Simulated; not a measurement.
# HgH3, r2SCAN: a self-consistent calculation at fixed positions

Program: an electronic-structure code (development build), plane waves with its own PAW datasets. The system is an isolated atom, molecule or cluster in a periodic box.

## Input

Lengths are in Å, energies in eV and positions fractional. Keys for the starting density, mixing and convergence are left out.

```yaml
crystal:
  lattice:
    - [13.125489, 0.0, 0.0]
    - [0.0, 12.364701, 0.0]
    - [0.0, 0.0, 13.269029]
  atoms:
    - { symbol: Hg, position: [0.479030781, 0.525953621, 0.513516159] }
    - { symbol: H, position: [0.420159509, 0.44601149, 0.584385661] }
    - { symbol: H, position: [0.508385337, 0.459597936, 0.415614339] }
    - { symbol: H, position: [0.579840491, 0.55398851, 0.565572271] }
kpoints:
  mp_grid: { grid: [1, 1, 1], shift: [0.0, 0.0, 0.0] }
magnetization:
  spin_polarized: true
scf:
  occupations: { method: fermi_dirac }
hamiltonian:
  pseudopotentials: { kind: paw }
  xc: r2scan
basis:
  ecutwfc: 500
```

## Result

- Free energy: -13870.1305 eV per cell, -3467.5326 eV per atom (its zero depends on the PAW datasets)
- Energy extrapolated to zero smearing: -13870.0933 eV per cell
- Valence electrons: 23
- k-points at the start of the run: 1
- Spin: collinear
- Total spin moment of the cell: about 1.0 μB

Electrons near each atom are the smooth valence density's integral over a sphere (radii in Å: Hg 1.40, H 0.66). The spheres may overlap, only waves up to 11 Å⁻¹ are summed, and the values aren't ionic charges. The spin moments are the program's own, from other spheres that don't overlap.

| Atom | Electrons | Spin moment, μB |
|---|---|---|
| Hg 1 | 19.03 | 0.08 |
| H 2 | 0.72 | 0.00 |
| H 3 | 0.67 | 0.17 |
| H 4 | 0.71 | 0.18 |

Long-wave Fourier components of the smooth valence density, as its integral over the cell times exp(-iG·r), in electrons:

| h k l | d, Å | Re | Im |
|---|---|---|---|
| 0 0 1 | 13.269 | -21.9 | 2.08 |
| 1 0 0 | 13.126 | -21.9 | -2.49 |
| 0 1 0 | 12.365 | -21.9 | 2.80 |
| 1 0 1 | 9.332 | 21.3 | 0.50 |
| 1 0 -1 | 9.332 | 20.6 | 4.27 |
| 0 1 1 | 9.046 | 20.6 | -4.73 |
| 0 1 -1 | 9.046 | 21.2 | -0.81 |
| 1 1 0 | 9.000 | 20.9 | -0.31 |
| 1 -1 0 | 9.000 | 20.9 | 5.11 |
| 1 1 1 | 7.448 | -20.1 | 2.05 |
| 1 1 -1 | 7.448 | -20.0 | -1.28 |
| 1 -1 1 | 7.448 | -20.6 | -3.08 |
| 1 -1 -1 | 7.448 | -19.3 | -6.88 |
| 0 0 2 | 6.635 | 19.1 | -3.76 |

This state isn't known to be the ground state.
